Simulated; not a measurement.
# As4Nd2Ni4, a composed functional: a self-consistent calculation at fixed positions

Program: an electronic-structure code (development build), plane waves with its own PAW datasets. The cell matches entry 1540174 of the Crystallography Open Database, at 1.014 times its volume per atom.

## Input

Lengths are in Å, energies in eV and positions fractional. Keys for the starting density, mixing and convergence are left out.

```yaml
crystal:
  lattice:
    - [4.06540599, 0.0, 0.0]
    - [0.0, 4.06540599, 0.0]
    - [0.0, 0.0, 9.90484385]
  atoms:
    - { symbol: As, position: [0.75, 0.25, 0.5] }
    - { symbol: As, position: [0.25, 0.75, 0.5] }
    - { symbol: As, position: [0.25, 0.25, 0.8764] }
    - { symbol: As, position: [0.75, 0.75, 0.1236] }
    - { symbol: Nd, position: [0.25, 0.25, 0.2423] }
    - { symbol: Nd, position: [0.75, 0.75, 0.7577] }
    - { symbol: Ni, position: [0.75, 0.25, 0.0] }
    - { symbol: Ni, position: [0.25, 0.75, 0.0] }
    - { symbol: Ni, position: [0.25, 0.25, 0.6261] }
    - { symbol: Ni, position: [0.75, 0.75, 0.3739] }
kpoints:
  mp_grid: { grid: [5, 5, 2], shift: [0.5, 0.5, 0.0] }
magnetization:
  spin_polarized: false
scf:
  occupations: { method: methfessel_paxton, width: 0.1017 }
  lower_state_search: "off"
hamiltonian:
  pseudopotentials: { kind: paw }
  xc: { exchange: slater, correlation: none }
basis:
  ecutwfc: 420
```

## Result

- Free energy: -55569.0410 eV per cell, -5556.9041 eV per atom (its zero depends on the PAW datasets)
- Energy extrapolated to zero smearing: -55569.0261 eV per cell
- Valence electrons: 160
- k-points at the start of the run: 12
- Spin: not polarised

Electrons near each atom are the smooth valence density's integral over a sphere (radii in Å: As 1.40, Nd 1.40, Ni 1.38). The spheres may overlap, only waves up to 11 Å⁻¹ are summed, and the values aren't ionic charges.

| Atom | Electrons |
|---|---|
| As 1 | 14.27 |
| As 2 | 14.27 |
| As 3 | 14.39 |
| As 4 | 14.39 |
| Nd 5 | 11.52 |
| Nd 6 | 11.52 |
| Ni 7 | 17.89 |
| Ni 8 | 17.89 |
| Ni 9 | 18.01 |
| Ni 10 | 18.01 |

Long-wave Fourier components of the smooth valence density, as its integral over the cell times exp(-iG·r), in electrons:

| h k l | d, Å | Re | Im |
|---|---|---|---|
| 0 0 1 | 9.905 | 3.47 | 0.00 |
| 0 0 2 | 4.952 | 37.2 | 0.00 |
| 0 1 1 | 3.761 | 20.7 | 0.00 |
| 0 1 -1 | 3.761 | -20.7 | 0.00 |
| 1 0 1 | 3.761 | 20.7 | 0.00 |
| 1 0 -1 | 3.761 | -20.7 | 0.00 |
| 0 0 3 | 3.302 | 10.8 | 0.00 |
| 0 1 2 | 3.142 | -8.51 | 0.00 |
| 0 1 -2 | 3.142 | 8.51 | 0.00 |
| 1 0 2 | 3.142 | -8.51 | 0.00 |
| 1 0 -2 | 3.142 | 8.51 | 0.00 |
| 1 1 0 | 2.875 | -12.1 | 0.00 |
| 1 -1 0 | 2.875 | 12.1 | 0.00 |
| 1 1 1 | 2.761 | 11.4 | 0.00 |

This state isn't known to be the ground state.
